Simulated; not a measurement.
# V2H, PBE: a self-consistent calculation at fixed positions

Program: an electronic-structure code (development build), plane waves with its own PAW datasets. The cell is strained, with displaced atoms. It was generated, and needn't be a real material.

## Input

Lengths are in Å, energies in eV and positions fractional. Keys for the starting density, mixing and convergence are left out.

```yaml
crystal:
  lattice:
    - [2.302448, 1.552791, -0.008035]
    - [2.273775, -1.510165, 0.063468]
    - [0.383432, 0.109897, -4.582447]
  atoms:
    - { symbol: V, position: [0.017177, 0.969221, 0.044751] }
    - { symbol: V, position: [0.480536, 0.606719, 0.552855] }
    - { symbol: H, position: [0.821744, 0.692151, 0.733437] }
kpoints:
  mp_grid: { grid: [7, 7, 4], shift: [0.0, 0.0, 0.0] }
magnetization:
  spin_polarized: false
scf:
  occupations: { method: fermi_dirac }
  lower_state_search: "off"
hamiltonian:
  pseudopotentials: { kind: paw }
  xc: pbe
basis:
  ecutwfc: 420
```

## Result

- Free energy: -5839.7134 eV per cell, -1946.5711 eV per atom (its zero depends on the PAW datasets)
- Energy extrapolated to zero smearing: -5839.6717 eV per cell
- Valence electrons: 27
- k-points at the start of the run: 99
- Spin: not polarised

Electrons near each atom are the smooth valence density's integral over a sphere (radii in Å: V 1.40, H 0.66). The spheres may overlap, only waves up to 11 Å⁻¹ are summed, and the values aren't ionic charges.

| Atom | Electrons |
|---|---|
| V 1 | 12.21 |
| V 2 | 12.61 |
| H 3 | 0.87 |

Long-wave Fourier components of the smooth valence density, as its integral over the cell times exp(-iG·r), in electrons:

| h k l | d, Å | Re | Im |
|---|---|---|---|
| 0 0 1 | 4.583 | 0.05 | 1.32 |
| 1 0 0 | 2.560 | 0.23 | -1.15 |
| 0 1 0 | 2.524 | 1.19 | 6.46 |
| 1 0 1 | 2.314 | 12.1 | -3.75 |
| 0 0 2 | 2.292 | 10.2 | -7.68 |
| 1 1 0 | 2.282 | 11.5 | -2.81 |
| 0 1 1 | 2.212 | 9.20 | -6.12 |
| 0 1 -1 | 2.211 | 12.2 | 0.91 |
| 1 0 -1 | 2.163 | 12.0 | 3.53 |
| 1 1 1 | 2.103 | 2.13 | 2.99 |
| 1 1 -1 | 1.988 | -0.16 | 3.63 |
| 1 0 2 | 1.778 | -0.38 | -0.90 |
| 0 1 2 | 1.697 | 3.40 | 2.50 |
| 0 1 -2 | 1.696 | -1.21 | 2.78 |

This state isn't known to be the ground state.
